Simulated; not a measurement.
# In4Sr2As4, PBE: a self-consistent calculation at fixed positions

Program: an electronic-structure code (development build), plane waves with its own PAW datasets. The cell is disordered. It was generated, and needn't be a real material.

## Input

Lengths are in Å, energies in eV and positions fractional. Keys for the starting density, mixing and convergence are left out.

```yaml
crystal:
  lattice:
    - [7.525497, 0.568713, 0.18996]
    - [1.36932, 6.369657, -0.434453]
    - [-1.249397, 0.930565, 6.300276]
  atoms:
    - { symbol: In, position: [0.46928, 0.538214, 0.336033] }
    - { symbol: In, position: [0.320018, 0.98775, 0.102737] }
    - { symbol: In, position: [0.589961, 0.759235, 0.813706] }
    - { symbol: In, position: [0.976358, 0.706134, 0.090719] }
    - { symbol: Sr, position: [0.311221, 0.420038, 0.780941] }
    - { symbol: Sr, position: [0.881251, 0.23299, 0.207385] }
    - { symbol: As, position: [0.885792, 0.62825, 0.509981] }
    - { symbol: As, position: [0.76098, 0.31181, 0.691647] }
    - { symbol: As, position: [0.045896, 0.925471, 0.720118] }
    - { symbol: As, position: [0.61078, 0.024316, 0.447336] }
kpoints:
  mp_grid: { grid: [3, 3, 3], shift: [0.0, 0.0, 0.0] }
magnetization:
  spin_polarized: false
scf:
  occupations: { method: fermi_dirac }
  lower_state_search: "off"
hamiltonian:
  pseudopotentials: { kind: paw }
  xc: pbe
basis:
  ecutwfc: 420
```

## Result

- Free energy: -48905.7057 eV per cell, -4890.5706 eV per atom (its zero depends on the PAW datasets)
- Energy extrapolated to zero smearing: -48905.6110 eV per cell
- Valence electrons: 132
- k-points at the start of the run: 14
- Spin: not polarised

Electrons near each atom are the smooth valence density's integral over a sphere (radii in Å: In 1.40, Sr 1.40, As 1.40). The spheres may overlap, only waves up to 11 Å⁻¹ are summed, and the values aren't ionic charges.

| Atom | Electrons |
|---|---|
| In 1 | 11.36 |
| In 2 | 11.38 |
| In 3 | 11.36 |
| In 4 | 11.37 |
| Sr 5 | 7.99 |
| Sr 6 | 8.01 |
| As 7 | 13.84 |
| As 8 | 13.86 |
| As 9 | 13.78 |
| As 10 | 13.80 |

Long-wave Fourier components of the smooth valence density, as the integral over the cell of the density times exp(-iG·r), in electrons:

| h k l | d, Å | Re | Im |
|---|---|---|---|
| 1 0 0 | 7.136 | 2.38 | 20.9 |
| 0 0 1 | 6.388 | -13.0 | 10.4 |
| 0 1 0 | 6.245 | 2.74 | 15.1 |
| 1 1 0 | 5.567 | 3.98 | 0.49 |
| 1 0 -1 | 5.232 | 11.8 | -30.1 |
| 0 1 1 | 4.664 | 5.77 | 4.78 |
| 1 0 1 | 4.395 | -2.12 | -15.1 |
| 1 1 -1 | 4.330 | -0.36 | -19.8 |
| 0 1 -1 | 4.290 | 6.95 | 4.78 |
| 1 -1 0 | 4.142 | -5.10 | -14.2 |
| 1 1 1 | 4.075 | 3.05 | -1.38 |
| 1 -1 -1 | 3.752 | 4.07 | -11.2 |
| 2 1 0 | 3.577 | 7.47 | 4.90 |
| 2 0 0 | 3.568 | 12.7 | 9.40 |

This state isn't known to be the ground state.
